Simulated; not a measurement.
# Sn3NiSr, PBE: a self-consistent calculation at fixed positions

Program: an electronic-structure code (development build), plane waves with its own PAW datasets. The cell is strained, with displaced atoms. It was generated, and needn't be a real material.

## Input

Lengths are in Å, energies in eV and positions fractional. Keys for the starting density, mixing and convergence are left out.

```yaml
crystal:
  lattice:
    - [0.001809, 4.6878, 0.005869]
    - [4.66862, 0.001809, 0.011431]
    - [2.322096, 2.338068, -5.342045]
  atoms:
    - { symbol: Sn, position: [0.780525, 0.2539, 0.499682] }
    - { symbol: Sn, position: [0.227607, 0.736954, 0.501328] }
    - { symbol: Sn, position: [0.431652, 0.448493, 0.130505] }
    - { symbol: Ni, position: [0.663899, 0.679129, 0.696883] }
    - { symbol: Sr, position: [0.012642, 0.996667, 0.00156] }
kpoints:
  mp_grid: { grid: [4, 4, 4], shift: [0.5, 0.0, 0.5] }
magnetization:
  spin_polarized: false
scf:
  occupations: { method: cold, width: 0.0204 }
  lower_state_search: "off"
hamiltonian:
  pseudopotentials: { kind: paw }
  xc: pbe
basis:
  ecutwfc: 420
```

## Result

- Free energy: -27458.2543 eV per cell, -5491.6509 eV per atom (its zero depends on the PAW datasets)
- Energy extrapolated to zero smearing: -27458.2542 eV per cell
- Valence electrons: 70
- k-points at the start of the run: 32
- Spin: not polarised

Electrons near each atom are the smooth valence density's integral over a sphere (radii in Å: Sn 1.40, Ni 1.38, Sr 1.40). The spheres may overlap, only waves up to 11 Å⁻¹ are summed, and the values aren't ionic charges.

| Atom | Electrons |
|---|---|
| Sn 1 | 12.36 |
| Sn 2 | 12.36 |
| Sn 3 | 12.42 |
| Ni 4 | 17.91 |
| Sr 5 | 8.08 |

Long-wave Fourier components of the smooth valence density, as the integral over the cell of the density times exp(-iG·r), in electrons:

| h k l | d, Å | Re | Im |
|---|---|---|---|
| 0 0 1 | 5.351 | -13.0 | 7.08 |
| 1 0 0 | 4.298 | -7.67 | 8.46 |
| 1 0 1 | 4.290 | -16.6 | -8.50 |
| 0 1 0 | 4.287 | -11.3 | 10.9 |
| 0 1 1 | 4.271 | -12.9 | -5.92 |
| 1 1 1 | 3.309 | 10.4 | -4.49 |
| 1 -1 0 | 3.307 | 10.5 | 2.73 |
| 1 0 -1 | 2.842 | 12.2 | -4.89 |
| 0 1 -1 | 2.841 | 15.2 | -5.43 |
| 1 0 2 | 2.835 | 16.3 | 2.06 |
| 0 1 2 | 2.828 | 13.5 | 1.60 |
| 1 1 0 | 2.821 | 17.6 | -5.95 |
| 1 -1 1 | 2.815 | 19.8 | 5.63 |
| 1 -1 -1 | 2.811 | 20.9 | -7.86 |

This state isn't known to be the ground state. Spin polarisation was switched off, and a magnetic state may lie much lower.
